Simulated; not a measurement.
# NiCa6, PBE: a self-consistent calculation at fixed positions

Program: an electronic-structure code (development build), plane waves with its own PAW datasets. The system is an isolated atom, molecule or cluster in a periodic box.

## Input

Lengths are in Å, energies in eV and positions fractional. Keys for the starting density, mixing and convergence are left out.

```yaml
crystal:
  lattice:
    - [14.463539, 0.0, 0.0]
    - [0.0, 12.788688, 0.0]
    - [0.0, 0.0, 15.364023]
  atoms:
    - { symbol: Ni, position: [0.499243545, 0.599306492, 0.502397262], spin: 2 }
    - { symbol: Ca, position: [0.658405514, 0.456723342, 0.553719317] }
    - { symbol: Ca, position: [0.543460706, 0.621213988, 0.696701473] }
    - { symbol: Ca, position: [0.32218157, 0.556085649, 0.612553228] }
    - { symbol: Ca, position: [0.44703263, 0.36437557, 0.469208135] }
    - { symbol: Ca, position: [0.67781843, 0.63562443, 0.401207762] }
    - { symbol: Ca, position: [0.464148259, 0.571389114, 0.303298527] }
kpoints:
  mp_grid: { grid: [1, 1, 1], shift: [0.0, 0.0, 0.0] }
magnetization:
  spin_polarized: true
scf:
  occupations: { method: fermi_dirac }
hamiltonian:
  pseudopotentials: { kind: paw }
  xc: pbe
basis:
  ecutwfc: 420
```

## Result

- Free energy: -16733.2504 eV per cell, -2390.4643 eV per atom (its zero depends on the PAW datasets)
- Energy extrapolated to zero smearing: -16733.1401 eV per cell
- Valence electrons: 78
- k-points at the start of the run: 1
- Spin: collinear, with every site's spin moment under 0.01 μB

Electrons near each atom are the smooth valence density's integral over a sphere (radii in Å: Ni 1.38, Ca 1.40). The spheres may overlap, only waves up to 11 Å⁻¹ are summed, and the values aren't ionic charges.

| Atom | Electrons |
|---|---|
| Ni 1 | 17.22 |
| Ca 2 | 8.36 |
| Ca 3 | 8.31 |
| Ca 4 | 8.29 |
| Ca 5 | 8.32 |
| Ca 6 | 8.33 |
| Ca 7 | 8.30 |

Long-wave Fourier components of the smooth valence density, as its integral over the cell times exp(-iG·r), in electrons:

| h k l | d, Å | Re | Im |
|---|---|---|---|
| 0 0 1 | 15.364 | -58.0 | 2.26 |
| 1 0 0 | 14.463 | -59.3 | 5.29 |
| 0 1 0 | 12.789 | -60.6 | 21.8 |
| 1 0 1 | 10.531 | 46.3 | -5.35 |
| 1 0 -1 | 10.531 | 40.7 | -4.43 |
| 0 1 1 | 9.829 | 44.2 | -15.2 |
| 0 1 -1 | 9.829 | 46.1 | -10.2 |
| 1 1 0 | 9.581 | 41.5 | -19.9 |
| 1 -1 0 | 9.581 | 50.1 | 13.7 |
| 1 1 1 | 8.130 | -30.1 | 16.9 |
| 1 1 -1 | 8.130 | -30.5 | 8.82 |
| 1 -1 1 | 8.130 | -40.8 | -9.84 |
| 1 -1 -1 | 8.130 | -32.9 | -2.19 |
| 0 0 2 | 7.682 | 22.9 | -3.03 |

This state isn't known to be the ground state.
